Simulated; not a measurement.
# In2Br2, PBE: a self-consistent calculation at fixed positions

Program: an electronic-structure code (development build), plane waves with its own PAW datasets. The cell is a crystal's, with a point defect. It was generated, and needn't be a real material.

## Input

Lengths are in Å, energies in eV and positions fractional. Keys for the starting density, mixing and convergence are left out.

```yaml
crystal:
  lattice:
    - [4.470543, -0.004663, 0.006772]
    - [2.241748, -6.195965, 0.006265]
    - [-0.007182, 0.002198, -4.729617]
  atoms:
    - { symbol: In, position: [0.410708, 0.221933, 0.715159] }
    - { symbol: Br, position: [0.631819, 0.738891, 0.226636] }
    - { symbol: In, position: [0.140859, 0.694928, 0.732082] }
    - { symbol: Br, position: [0.854852, 0.32482, 0.261873] }
kpoints:
  mp_grid: { grid: [4, 3, 4], shift: [0.0, 0.0, 0.0] }
magnetization:
  spin_polarized: false
scf:
  occupations: { method: fermi_dirac }
  lower_state_search: "off"
hamiltonian:
  pseudopotentials: { kind: paw }
  xc: pbe
basis:
  ecutwfc: 420
```

## Result

- Free energy: -16762.5811 eV per cell, -4190.6453 eV per atom (its zero depends on the PAW datasets)
- Energy extrapolated to zero smearing: -16762.5625 eV per cell
- Valence electrons: 40
- k-points at the start of the run: 26
- Spin: not polarised

Electrons near each atom are the smooth valence density's integral over a sphere (radii in Å: In 1.40, Br 1.40). The spheres may overlap, only waves up to 11 Å⁻¹ are summed, and the values aren't ionic charges.

| Atom | Electrons |
|---|---|
| In 1 | 11.26 |
| Br 2 | 6.07 |
| In 3 | 11.25 |
| Br 4 | 6.08 |

Long-wave Fourier components of the smooth valence density, as the integral over the cell of the density times exp(-iG·r), in electrons:

| h k l | d, Å | Re | Im |
|---|---|---|---|
| 0 1 0 | 6.194 | -4.70 | 0.07 |
| 0 0 1 | 4.730 | -2.94 | 9.89 |
| 1 1 0 | 4.208 | -2.69 | 7.84 |
| 1 0 0 | 4.202 | -2.33 | -5.53 |
| 0 1 -1 | 3.761 | -0.51 | 1.31 |
| 0 1 1 | 3.757 | 0.74 | 2.31 |
| 1 1 -1 | 3.149 | 17.7 | -1.74 |
| 1 0 -1 | 3.145 | -14.4 | 3.13 |
| 1 1 1 | 3.139 | -17.1 | -2.50 |
| 1 0 1 | 3.138 | 15.2 | 0.33 |
| 0 2 0 | 3.097 | -17.9 | -5.52 |
| 1 2 0 | 3.036 | -3.50 | 5.61 |
| 1 -1 0 | 3.030 | -4.89 | -7.09 |
| 0 2 -1 | 2.592 | -6.06 | 8.56 |

This state isn't known to be the ground state.
